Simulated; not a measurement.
# HgO2Rb2, a composed functional: a self-consistent calculation at fixed positions

Program: an electronic-structure code (development build), plane waves with its own PAW datasets. The cell matches entry 1540109 of the Crystallography Open Database, at 1.022 times its volume per atom.

## Input

Lengths are in Å, energies in eV and positions fractional. Keys for the starting density, mixing and convergence are left out.

```yaml
crystal:
  lattice:
    - [-2.08480803, 2.08480803, 7.17216272]
    - [2.08480803, -2.08480803, 7.17216272]
    - [2.08480803, 2.08480803, -7.17216272]
  atoms:
    - { symbol: Hg, position: [0.0, 0.0, 0.0] }
    - { symbol: O, position: [0.1387, 0.1387, 0.0] }
    - { symbol: O, position: [0.8613, 0.8613, 0.0] }
    - { symbol: Rb, position: [0.333, 0.333, 0.0] }
    - { symbol: Rb, position: [0.667, 0.667, 0.0] }
kpoints:
  mp_grid: { grid: [5, 5, 6], shift: [0.0, 0.0, 0.5] }
magnetization:
  spin_polarized: false
scf:
  occupations: { method: fermi_dirac, width: 0.011 }
  lower_state_search: "off"
hamiltonian:
  pseudopotentials: { kind: paw }
  xc: { exchange: r2scan, correlation: pbe }
basis:
  ecutwfc: 500
```

## Result

- Free energy: -21518.9286 eV per cell, -4303.7857 eV per atom (its zero depends on the PAW datasets)
- Energy extrapolated to zero smearing: -21518.9286 eV per cell
- Valence electrons: 50
- k-points at the start of the run: 45
- Spin: not polarised

Electrons near each atom are the smooth valence density's integral over a sphere (radii in Å: Hg 1.40, O 0.95, Rb 1.40). The spheres may overlap, only waves up to 11 Å⁻¹ are summed, and the values aren't ionic charges.

| Atom | Electrons |
|---|---|
| Hg 1 | 18.82 |
| O 2 | 5.62 |
| O 3 | 5.62 |
| Rb 4 | 7.49 |
| Rb 5 | 7.49 |

Long-wave Fourier components of the smooth valence density, as its integral over the cell times exp(-iG·r), in electrons:

| h k l | d, Å | Re | Im |
|---|---|---|---|
| 1 1 -1 | 7.172 | 8.42 | 0.00 |
| 0 1 0 | 4.004 | 16.3 | 0.00 |
| 0 1 -1 | 4.004 | 16.3 | 0.00 |
| 1 0 0 | 4.004 | 16.3 | 0.00 |
| 1 0 -1 | 4.004 | 16.3 | 0.00 |
| 2 2 -2 | 3.586 | -0.70 | 0.00 |
| 1 2 -2 | 3.143 | 13.7 | 0.00 |
| 1 2 -1 | 3.143 | 13.7 | 0.00 |
| 2 1 -1 | 3.143 | 13.7 | 0.00 |
| 2 1 -2 | 3.143 | 13.7 | 0.00 |
| 0 0 1 | 2.948 | 29.4 | 0.00 |
| 1 -1 0 | 2.948 | 29.4 | 0.00 |
| 0 2 -1 | 2.727 | 6.26 | 0.00 |
| 1 1 0 | 2.727 | 6.26 | 0.00 |

This state isn't known to be the ground state.
